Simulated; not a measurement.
# Be2O2, r2SCAN: a self-consistent calculation at fixed positions

Program: an electronic-structure code (development build), plane waves with its own PAW datasets. The cell is strained, with displaced atoms. It was generated, and needn't be a real material.

## Input

Lengths are in Å, energies in eV and positions fractional. Keys for the starting density, mixing and convergence are left out.

```yaml
crystal:
  lattice:
    - [2.766153, -0.00233, -0.001945]
    - [-1.385095, 2.39355, 0.002975]
    - [-0.003157, 0.003754, 4.486377]
  atoms:
    - { symbol: Be, position: [0.353305, 0.677897, 0.012948] }
    - { symbol: Be, position: [0.683492, 0.357271, 0.499139] }
    - { symbol: O, position: [0.330759, 0.660086, 0.374428] }
    - { symbol: O, position: [0.656601, 0.328004, 0.879054] }
kpoints:
  mp_grid: { grid: [7, 7, 4], shift: [0.0, 0.0, 0.0] }
magnetization:
  spin_polarized: false
scf:
  occupations: { method: gaussian, width: 0.01 }
  lower_state_search: "off"
hamiltonian:
  pseudopotentials: { kind: paw }
  xc: r2scan
basis:
  ecutwfc: 500
```

## Result

- Free energy: -1330.3604 eV per cell, -332.5901 eV per atom (its zero depends on the PAW datasets)
- Energy extrapolated to zero smearing: -1330.3604 eV per cell
- Valence electrons: 16
- k-points at the start of the run: 99
- Spin: not polarised

Electrons near each atom are the smooth valence density's integral over a sphere (radii in Å: Be 1.31, O 0.95). The spheres may overlap, only waves up to 11 Å⁻¹ are summed, and the values aren't ionic charges.

| Atom | Electrons |
|---|---|
| Be 1 | 3.99 |
| Be 2 | 3.83 |
| O 3 | 5.94 |
| O 4 | 5.90 |

Long-wave Fourier components of the smooth valence density, as the integral over the cell of the density times exp(-iG·r), in electrons:

| h k l | d, Å | Re | Im |
|---|---|---|---|
| 0 0 1 | 4.486 | 0.13 | -0.19 |
| 1 -1 0 | 2.397 | -3.89 | 0.01 |
| 1 0 0 | 2.393 | -4.25 | -0.15 |
| 0 1 0 | 2.392 | -4.13 | -0.11 |
| 0 0 2 | 2.243 | 0.50 | 7.15 |
| 1 -1 -1 | 2.116 | -4.14 | -4.02 |
| 0 1 1 | 2.112 | 4.19 | -3.69 |
| 1 -1 1 | 2.112 | 4.09 | -3.90 |
| 1 0 -1 | 2.112 | 3.76 | 3.95 |
| 1 0 1 | 2.111 | -4.21 | 3.72 |
| 0 1 -1 | 2.110 | -3.87 | -4.09 |
| 1 -1 -2 | 1.639 | -0.03 | 1.94 |
| 0 1 2 | 1.638 | 0.02 | -2.30 |
| 1 0 -2 | 1.637 | -0.15 | 2.36 |

This state isn't known to be the ground state.
